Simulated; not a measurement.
# Os4Th2, r2SCAN: a self-consistent calculation at fixed positions

Program: an electronic-structure code (development build), plane waves with its own PAW datasets. The cell is strained, with displaced atoms. It was generated, and needn't be a real material.

## Input

Lengths are in Å, energies in eV and positions fractional. Keys for the starting density, mixing and convergence are left out.

```yaml
crystal:
  lattice:
    - [-0.007531, 3.902397, 3.863774]
    - [3.889915, 0.007855, 3.848389]
    - [3.895954, 3.89305, 0.001816]
  atoms:
    - { symbol: Os, position: [0.64646, 0.677657, 0.591983] }
    - { symbol: Os, position: [0.118947, 0.66343, 0.621634] }
    - { symbol: Os, position: [0.641573, 0.59896, 0.125142] }
    - { symbol: Os, position: [0.625262, 0.130012, 0.626875] }
    - { symbol: Th, position: [0.027776, 0.947644, 0.012271] }
    - { symbol: Th, position: [0.262902, 0.24844, 0.244111] }
kpoints:
  mp_grid: { grid: [4, 4, 4], shift: [0.0, 0.0, 0.0] }
magnetization:
  spin_polarized: false
scf:
  occupations: { method: tetrahedron }
  lower_state_search: "off"
hamiltonian:
  pseudopotentials: { kind: paw }
  xc: r2scan
basis:
  ecutwfc: 500
```

## Result

- Free energy: -72080.4784 eV per cell, -12013.4131 eV per atom (its zero depends on the PAW datasets)
- Valence electrons: 88
- k-points at the start of the run: 36
- Spin: not polarised

Electrons near each atom are the smooth valence density's integral over a sphere (radii in Å: Os 1.40, Th 1.40). The spheres may overlap, only waves up to 11 Å⁻¹ are summed, and the values aren't ionic charges.

| Atom | Electrons |
|---|---|
| Os 1 | 15.04 |
| Os 2 | 15.00 |
| Os 3 | 14.95 |
| Os 4 | 14.98 |
| Th 5 | 8.74 |
| Th 6 | 8.69 |

Long-wave Fourier components of the smooth valence density, as its integral over the cell times exp(-iG·r), in electrons:

| h k l | d, Å | Re | Im |
|---|---|---|---|
| 1 0 0 | 4.495 | -8.53 | 11.5 |
| 1 1 1 | 4.483 | -9.55 | -10.7 |
| 0 0 1 | 4.480 | -11.8 | 7.78 |
| 0 1 0 | 4.471 | -6.64 | 15.1 |
| 0 1 1 | 3.897 | -5.42 | 1.41 |
| 1 0 1 | 3.894 | 1.02 | -1.26 |
| 1 1 0 | 3.855 | -1.79 | 2.33 |
| 1 -1 0 | 2.755 | 5.56 | -4.98 |
| 1 1 2 | 2.754 | 5.99 | -1.85 |
| 2 1 1 | 2.746 | 6.72 | 3.02 |
| 1 0 -1 | 2.745 | 5.56 | -2.67 |
| 1 2 1 | 2.736 | 6.23 | 4.88 |
| 0 1 -1 | 2.733 | 4.38 | -6.42 |
| 1 -1 -1 | 2.351 | 11.0 | 10.5 |

This state isn't known to be the ground state.
